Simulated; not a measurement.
# ZrF6Cs2, PBE: a self-consistent calculation at fixed positions

Program: an electronic-structure code (development build), plane waves with its own PAW datasets. The cell is disordered. It was generated, and needn't be a real material.

## Input

Lengths are in Å, energies in eV and positions fractional. Keys for the starting density, mixing and convergence are left out.

```yaml
crystal:
  lattice:
    - [5.635475, -0.940035, 0.834586]
    - [0.422205, 5.900199, 0.491203]
    - [1.280785, -0.878344, 5.64975]
  atoms:
    - { symbol: Zr, position: [0.621328, 0.960878, 0.08152] }
    - { symbol: F, position: [0.913278, 0.183886, 0.231066] }
    - { symbol: F, position: [0.100635, 0.951029, 0.04975] }
    - { symbol: F, position: [0.977853, 0.130755, 0.748695] }
    - { symbol: F, position: [0.335189, 0.905038, 0.768878] }
    - { symbol: F, position: [0.177678, 0.151636, 0.29401] }
    - { symbol: F, position: [0.608404, 0.636463, 0.325344] }
    - { symbol: Cs, position: [0.372814, 0.386017, 0.840862] }
    - { symbol: Cs, position: [0.031617, 0.708676, 0.484548] }
kpoints:
  mp_grid: { grid: [4, 3, 4], shift: [0.0, 0.5, 0.5] }
magnetization:
  spin_polarized: false
scf:
  occupations: { method: fermi_dirac }
  lower_state_search: "off"
hamiltonian:
  pseudopotentials: { kind: paw }
  xc: pbe
basis:
  ecutwfc: 420
```

## Result

- Free energy: -20372.0415 eV per cell, -2263.5602 eV per atom (its zero depends on the PAW datasets)
- Energy extrapolated to zero smearing: -20371.9170 eV per cell
- Valence electrons: 72
- k-points at the start of the run: 24
- Spin: not polarised

Electrons near each atom are the smooth valence density's integral over a sphere (radii in Å: Zr 1.40, F 0.96, Cs 1.40). The spheres may overlap, only waves up to 11 Å⁻¹ are summed, and the values aren't ionic charges.

| Atom | Electrons |
|---|---|
| Zr 1 | 9.48 |
| F 2 | 6.63 |
| F 3 | 6.64 |
| F 4 | 6.62 |
| F 5 | 6.61 |
| F 6 | 6.64 |
| F 7 | 6.61 |
| Cs 8 | 6.70 |
| Cs 9 | 6.71 |

Long-wave Fourier components of the smooth valence density, as its integral over the cell times exp(-iG·r), in electrons:

| h k l | d, Å | Re | Im |
|---|---|---|---|
| 0 1 0 | 5.915 | 21.0 | -1.38 |
| 0 0 1 | 5.425 | 7.78 | -7.46 |
| 1 0 0 | 5.336 | 7.15 | -6.34 |
| 1 0 1 | 4.810 | 4.80 | -3.08 |
| 1 -1 0 | 4.097 | 11.7 | 6.24 |
| 0 1 -1 | 4.049 | 13.6 | -2.66 |
| 0 1 1 | 3.949 | 12.0 | -4.75 |
| 1 -1 1 | 3.889 | 3.50 | -2.40 |
| 1 1 0 | 3.840 | 6.82 | -14.3 |
| 1 1 1 | 3.592 | -4.09 | 6.67 |
| 1 0 -1 | 3.245 | -11.1 | 1.51 |
| 0 2 0 | 2.957 | 2.62 | -7.71 |
| 1 0 2 | 2.896 | 3.25 | -1.44 |
| 1 -1 -1 | 2.875 | -4.79 | 10.6 |

This state isn't known to be the ground state.
